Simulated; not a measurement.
# CMn2Ge2, r2SCAN: a self-consistent calculation at fixed positions

Program: an electronic-structure code (development build), plane waves with its own PAW datasets. The cell is a known structure type with other elements put in, at an estimated volume. It was generated, and needn't be a real material.

## Input

Lengths are in Å, energies in eV and positions fractional. Keys for the starting density, mixing and convergence are left out.

```yaml
crystal:
  lattice:
    - [0.0, 3.65961, 0.0]
    - [3.65961, 0.0, 0.0]
    - [1.829805, 1.829805, -4.80375]
  atoms:
    - { symbol: C, position: [0.0, 0.0, 0.0] }
    - { symbol: Mn, position: [0.75, 0.25, 0.5] }
    - { symbol: Mn, position: [0.25, 0.75, 0.5] }
    - { symbol: Ge, position: [0.3807, 0.3807, 0.2386] }
    - { symbol: Ge, position: [0.6193, 0.6193, 0.7614] }
kpoints:
  mp_grid: { grid: [5, 5, 4], shift: [0.0, 0.0, 0.5] }
magnetization:
  spin_polarized: false
scf:
  occupations: { method: fermi_dirac, width: 0.0364 }
  lower_state_search: "off"
hamiltonian:
  pseudopotentials: { kind: paw }
  xc: r2scan
basis:
  ecutwfc: 500
```

## Result

- Free energy: -16655.4574 eV per cell, -3331.0915 eV per atom (its zero depends on the PAW datasets)
- Energy extrapolated to zero smearing: -16655.4410 eV per cell
- Valence electrons: 62
- k-points at the start of the run: 30
- Spin: not polarised

Electrons near each atom are the smooth valence density's integral over a sphere (radii in Å: C 1.06, Mn 1.40, Ge 1.40). The spheres may overlap, only waves up to 11 Å⁻¹ are summed, and the values aren't ionic charges.

| Atom | Electrons |
|---|---|
| C 1 | 3.07 |
| Mn 2 | 15.35 |
| Mn 3 | 15.35 |
| Ge 4 | 13.87 |
| Ge 5 | 13.87 |

Long-wave Fourier components of the smooth valence density, as its integral over the cell times exp(-iG·r), in electrons:

| h k l | d, Å | Re | Im |
|---|---|---|---|
| 0 0 1 | 4.804 | -20.9 | 0.00 |
| 0 1 0 | 3.420 | -12.7 | 0.00 |
| 0 1 1 | 3.420 | -12.7 | 0.00 |
| 1 0 0 | 3.420 | -12.7 | 0.00 |
| 1 0 1 | 3.420 | -12.7 | 0.00 |
| 1 1 1 | 2.588 | 0.62 | 0.00 |
| 1 -1 0 | 2.588 | 0.63 | 0.00 |
| 0 1 2 | 2.410 | 12.2 | 0.00 |
| 0 1 -1 | 2.410 | 12.2 | 0.00 |
| 1 0 2 | 2.410 | 12.2 | 0.00 |
| 1 0 -1 | 2.410 | 12.2 | 0.00 |
| 0 0 2 | 2.402 | 2.79 | 0.00 |
| 1 1 0 | 2.278 | 19.5 | 0.00 |
| 1 1 2 | 2.278 | 19.5 | 0.00 |

This state isn't known to be the ground state.
